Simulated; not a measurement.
# Y2Si2K2Se8, r2SCAN: a self-consistent calculation at fixed positions

Program: an electronic-structure code (development build), plane waves with its own PAW datasets. The cell is a known structure type with other elements put in, at an estimated volume. It was generated, and needn't be a real material.

## Input

Lengths are in Å, energies in eV and positions fractional. Keys for the starting density, mixing and convergence are left out.

```yaml
crystal:
  lattice:
    - [6.613417, 0.0, 0.0]
    - [0.0, 6.832561, 0.0]
    - [-2.748313, 0.0, 8.423402]
  atoms:
    - { symbol: "Y", position: [0.23042, 0.48217, 0.55148] }
    - { symbol: "Y", position: [0.76958, 0.98217, 0.44852] }
    - { symbol: Si, position: [0.77893, 0.51702, 0.67611] }
    - { symbol: Si, position: [0.22107, 0.01702, 0.32389] }
    - { symbol: K, position: [0.26569, 0.5009, 0.06317] }
    - { symbol: K, position: [0.73431, 0.0009, 0.93683] }
    - { symbol: Se, position: [0.5771, 0.5186, 0.83662] }
    - { symbol: Se, position: [0.4229, 0.0186, 0.16338] }
    - { symbol: Se, position: [0.0282, 0.75584, 0.7201] }
    - { symbol: Se, position: [0.9718, 0.25584, 0.2799] }
    - { symbol: Se, position: [0.9861, 0.24658, 0.70269] }
    - { symbol: Se, position: [0.0139, 0.74658, 0.29731] }
    - { symbol: Se, position: [0.56673, 0.5804, 0.42636] }
    - { symbol: Se, position: [0.43327, 0.0804, 0.57364] }
kpoints:
  mp_grid: { grid: [3, 3, 2], shift: [0.5, 0.0, 0.0] }
magnetization:
  spin_polarized: false
scf:
  occupations: { method: fermi_dirac }
  lower_state_search: "off"
hamiltonian:
  pseudopotentials: { kind: paw }
  xc: r2scan
basis:
  ecutwfc: 500
```

## Result

- Free energy: -55927.4818 eV per cell, -3994.8201 eV per atom (its zero depends on the PAW datasets)
- Energy extrapolated to zero smearing: -55927.4818 eV per cell
- Valence electrons: 176
- k-points at the start of the run: 8
- Spin: not polarised

Electrons near each atom are the smooth valence density's integral over a sphere (radii in Å: Y 1.40, Si 1.40, K 1.40, Se 1.40). The spheres may overlap, only waves up to 11 Å⁻¹ are summed, and the values aren't ionic charges.

| Atom | Electrons |
|---|---|
| Y 1 | 8.76 |
| Y 2 | 8.76 |
| Si 3 | 3.82 |
| Si 4 | 3.82 |
| K 5 | 7.81 |
| K 6 | 7.81 |
| Se 7 | 15.21 |
| Se 8 | 15.21 |
| Se 9 | 15.21 |
| Se 10 | 15.21 |
| Se 11 | 15.24 |
| Se 12 | 15.24 |
| Se 13 | 15.22 |
| Se 14 | 15.22 |

Long-wave Fourier components of the smooth valence density, as its integral over the cell times exp(-iG·r), in electrons:

| h k l | d, Å | Re | Im |
|---|---|---|---|
| 0 0 1 | 8.423 | -32.4 | 0.00 |
| 1 0 0 | 6.287 | 6.95 | 0.00 |
| 1 0 -1 | 6.011 | 1.70 | 0.00 |
| 0 1 1 | 5.306 | 2.63 | -15.5 |
| 0 1 -1 | 5.306 | -2.63 | 15.5 |
| 1 1 0 | 4.627 | -1.76 | 1.69 |
| 1 -1 0 | 4.627 | 1.76 | 1.69 |
| 1 1 -1 | 4.513 | 7.51 | -8.10 |
| 1 -1 -1 | 4.513 | -7.51 | -8.10 |
| 1 0 1 | 4.423 | -13.7 | 0.00 |
| 0 0 2 | 4.212 | -24.4 | 0.00 |
| 1 0 -2 | 4.144 | -14.7 | 0.00 |
| 1 1 1 | 3.713 | 0.82 | 11.8 |
| 1 -1 1 | 3.713 | -0.82 | 11.8 |

This state isn't known to be the ground state.
